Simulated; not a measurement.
# V2Yb4, a composed functional: a self-consistent calculation at fixed positions

Program: an electronic-structure code (development build), plane waves with its own PAW datasets. The cell is a known structure type with other elements put in, at an estimated volume. It was generated, and needn't be a real material.

## Input

Lengths are in Å, energies in eV and positions fractional. Keys for the starting density, mixing and convergence are left out.

```yaml
crystal:
  lattice:
    - [0.0, 0.0, 5.48947427]
    - [3.39273552, -3.39273552, 2.74473714]
    - [3.39273552, 3.39273552, -2.74473714]
  atoms:
    - { symbol: V, position: [0.25, 0.0, 0.0] }
    - { symbol: V, position: [0.75, 0.0, 0.0] }
    - { symbol: Yb, position: [0.66, 0.5, 0.82] }
    - { symbol: Yb, position: [0.16, 0.18, 0.5] }
    - { symbol: Yb, position: [0.34, 0.5, 0.18] }
    - { symbol: Yb, position: [0.84, 0.82, 0.5] }
kpoints:
  mp_grid: { grid: [4, 4, 4], shift: [0.0, 0.5, 0.5] }
magnetization:
  spin_polarized: false
scf:
  occupations: { method: fermi_dirac }
  lower_state_search: "off"
hamiltonian:
  pseudopotentials: { kind: paw }
  xc:
    exchange: { pbe: { weight: 1.0, kappa: 0.888, mu: 0.1409 } }
    correlation: lda
basis:
  ecutwfc: 420
```

## Result

- Free energy: -60900.1117 eV per cell, -10150.0186 eV per atom (its zero depends on the PAW datasets)
- Energy extrapolated to zero smearing: -60899.8854 eV per cell
- Valence electrons: 122
- k-points at the start of the run: 11
- Spin: not polarised

Electrons near each atom are the smooth valence density's integral over a sphere (radii in Å: V 1.40, Yb 1.40). The spheres may overlap, only waves up to 11 Å⁻¹ are summed, and the values aren't ionic charges.

| Atom | Electrons |
|---|---|
| V 1 | 12.30 |
| V 2 | 12.30 |
| Yb 3 | 22.30 |
| Yb 4 | 22.30 |
| Yb 5 | 22.30 |
| Yb 6 | 22.30 |

Long-wave Fourier components of the smooth valence density, as its integral over the cell times exp(-iG·r), in electrons:

| h k l | d, Å | Re | Im |
|---|---|---|---|
| 0 0 1 | 4.798 | -1.60 | 0.00 |
| 0 1 0 | 4.798 | -1.60 | 0.00 |
| 0 1 -1 | 3.393 | -11.8 | 0.00 |
| 0 1 1 | 3.393 | -11.8 | 0.00 |
| 2 1 -1 | 2.745 | 46.6 | 0.00 |
| 1 0 1 | 2.656 | -46.4 | 0.00 |
| 1 0 -2 | 2.656 | 46.4 | 0.00 |
| 1 1 -2 | 2.656 | -46.4 | 0.00 |
| 1 2 0 | 2.656 | -46.4 | 0.00 |
| 1 2 -1 | 2.656 | 46.4 | 0.00 |
| 1 -1 0 | 2.656 | 46.4 | 0.00 |
| 1 1 1 | 2.656 | 46.4 | 0.00 |
| 1 -1 -1 | 2.656 | -46.4 | 0.00 |
| 0 0 2 | 2.399 | 23.8 | 0.00 |

This state isn't known to be the ground state.
